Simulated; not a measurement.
# La2Ni4, PBE: a self-consistent calculation at fixed positions

Program: an electronic-structure code (development build), plane waves with its own PAW datasets. The cell matches entry 1538888 of the Crystallography Open Database, at 1.011 times its volume per atom.

## Input

Lengths are in Å, energies in eV and positions fractional. Keys for the starting density, mixing and convergence are left out.

```yaml
crystal:
  lattice:
    - [0.0, 3.637149, 3.637149]
    - [3.637149, 0.0, 3.637149]
    - [3.637149, 3.637149, 0.0]
  atoms:
    - { symbol: La, position: [0.0, 0.0, 0.0] }
    - { symbol: La, position: [0.25, 0.25, 0.25] }
    - { symbol: Ni, position: [0.625, 0.625, 0.625] }
    - { symbol: Ni, position: [0.125, 0.625, 0.625] }
    - { symbol: Ni, position: [0.625, 0.625, 0.125] }
    - { symbol: Ni, position: [0.625, 0.125, 0.625] }
kpoints:
  mp_grid: { grid: [4, 4, 4], shift: [0.0, 0.0, 0.0] }
magnetization:
  spin_polarized: false
scf:
  occupations: { method: gaussian, width: 0.0101 }
  lower_state_search: "off"
hamiltonian:
  pseudopotentials: { kind: paw }
  xc: pbe
basis:
  ecutwfc: 420
```

## Result

- Free energy: -35860.9219 eV per cell, -5976.8203 eV per atom (its zero depends on the PAW datasets)
- Energy extrapolated to zero smearing: -35860.9215 eV per cell
- Valence electrons: 94
- k-points at the start of the run: 8
- Spin: not polarised

Electrons near each atom are the smooth valence density's integral over a sphere (radii in Å: La 1.40, Ni 1.38). The spheres may overlap, only waves up to 11 Å⁻¹ are summed, and the values aren't ionic charges.

| Atom | Electrons |
|---|---|
| La 1 | 8.53 |
| La 2 | 8.53 |
| Ni 3 | 17.76 |
| Ni 4 | 17.76 |
| Ni 5 | 17.76 |
| Ni 6 | 17.76 |

Long-wave Fourier components of the smooth valence density, as its integral over the cell times exp(-iG·r), in electrons:

| h k l | d, Å | Re | Im |
|---|---|---|---|
| 0 0 1 | 4.200 | -15.6 | 15.6 |
| 0 1 0 | 4.200 | -15.6 | 15.6 |
| 1 0 0 | 4.200 | -15.6 | 15.6 |
| 1 1 1 | 4.200 | -15.6 | -15.6 |
| 0 1 -1 | 2.572 | 5.84 | 0.00 |
| 1 0 -1 | 2.572 | 5.84 | 0.00 |
| 1 1 2 | 2.572 | 5.84 | 0.00 |
| 1 2 1 | 2.572 | 5.84 | 0.00 |
| 1 -1 0 | 2.572 | 5.84 | 0.00 |
| 2 1 1 | 2.572 | 5.84 | 0.00 |
| 0 1 2 | 2.193 | 17.8 | 17.8 |
| 0 2 1 | 2.193 | 17.8 | 17.8 |
| 1 0 2 | 2.193 | 17.8 | 17.8 |
| 1 1 -1 | 2.193 | 17.8 | -17.8 |

This state isn't known to be the ground state.
